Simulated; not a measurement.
# H8Cl8, a composed functional: a self-consistent calculation at fixed positions

Program: an electronic-structure code (development build), plane waves with its own PAW datasets. The cell is a known structure type with other elements put in, then strained and with its atoms displaced. It was generated, and needn't be a real material.

## Input

Lengths are in Å, energies in eV and positions fractional. Keys for the starting density, mixing and convergence are left out.

```yaml
crystal:
  lattice:
    - [-3.431209, 5.103042, 3.668439]
    - [4.092476, -5.19268, 3.853101]
    - [3.296743, 5.09261, -3.778715]
  atoms:
    - { symbol: H, position: [0.223011, 0.495223, 0.928372] }
    - { symbol: H, position: [0.411153, 0.980683, 0.247084] }
    - { symbol: H, position: [0.763889, 0.504983, 0.089609] }
    - { symbol: H, position: [0.559079, 0.99302, 0.743569] }
    - { symbol: H, position: [0.447586, 0.537761, 0.287808] }
    - { symbol: H, position: [0.772659, 0.999051, 0.4332] }
    - { symbol: H, position: [0.561002, 0.482333, 0.716965] }
    - { symbol: H, position: [0.239334, 0.027661, 0.560859] }
    - { symbol: Cl, position: [0.234029, 0.492267, 0.744273] }
    - { symbol: Cl, position: [0.239959, 0.042992, 0.255217] }
    - { symbol: Cl, position: [0.768794, 0.489146, 0.262792] }
    - { symbol: Cl, position: [0.750453, 0.979865, 0.74657] }
    - { symbol: Cl, position: [0.269577, 0.516212, 0.2665] }
    - { symbol: Cl, position: [0.74311, 0.999408, 0.213877] }
    - { symbol: Cl, position: [0.776481, 0.497653, 0.701688] }
    - { symbol: Cl, position: [0.249569, 0.008692, 0.768929] }
kpoints:
  mp_grid: { grid: [3, 3, 3], shift: [0.0, 0.5, 0.0] }
magnetization:
  spin_polarized: false
scf:
  occupations: { method: fermi_dirac }
  lower_state_search: "off"
hamiltonian:
  pseudopotentials: { kind: paw }
  xc: { exchange: { slater: 0.68, rpbe: 0.32 }, correlation: pbesol }
basis:
  ecutwfc: 420
```

## Result

- Free energy: -8505.9890 eV per cell, -531.6243 eV per atom (its zero depends on the PAW datasets)
- Energy extrapolated to zero smearing: -8505.9890 eV per cell
- Valence electrons: 64
- k-points at the start of the run: 14
- Spin: not polarised

Electrons near each atom are the smooth valence density's integral over a sphere (radii in Å: H 0.66, Cl 1.28). The spheres may overlap, only waves up to 11 Å⁻¹ are summed, and the values aren't ionic charges.

| Atom | Electrons |
|---|---|
| H 1 | 0.72 |
| H 2 | 0.53 |
| H 3 | 0.73 |
| H 4 | 0.60 |
| H 5 | 0.86 |
| H 6 | 0.48 |
| H 7 | 0.54 |
| H 8 | 0.50 |
| Cl 9 | 6.29 |
| Cl 10 | 6.14 |
| Cl 11 | 6.29 |
| Cl 12 | 6.19 |
| Cl 13 | 6.39 |
| Cl 14 | 6.10 |
| Cl 15 | 6.15 |
| Cl 16 | 6.11 |

Long-wave Fourier components of the smooth valence density, as its integral over the cell times exp(-iG·r), in electrons:

| h k l | d, Å | Re | Im |
|---|---|---|---|
| 0 1 -1 | 6.110 | 3.23 | -0.40 |
| 1 -1 0 | 6.034 | 0.54 | 0.44 |
| 1 0 0 | 5.987 | -0.89 | -0.07 |
| 0 0 1 | 5.894 | -1.76 | -0.20 |
| 0 1 0 | 5.530 | -0.26 | -1.16 |
| 1 -1 1 | 5.096 | -0.41 | 1.04 |
| 1 0 -1 | 5.017 | -0.25 | -2.00 |
| 1 -2 1 | 3.813 | 0.25 | -1.95 |
| 1 1 -1 | 3.757 | 0.39 | 3.63 |
| 1 0 1 | 3.685 | 0.29 | 0.52 |
| 1 -1 -1 | 3.676 | -0.16 | 2.26 |
| 2 -1 0 | 3.580 | -0.06 | -4.33 |
| 0 1 -2 | 3.570 | 0.00 | 0.35 |
| 0 2 -1 | 3.330 | 2.42 | -0.13 |

This state isn't known to be the ground state.
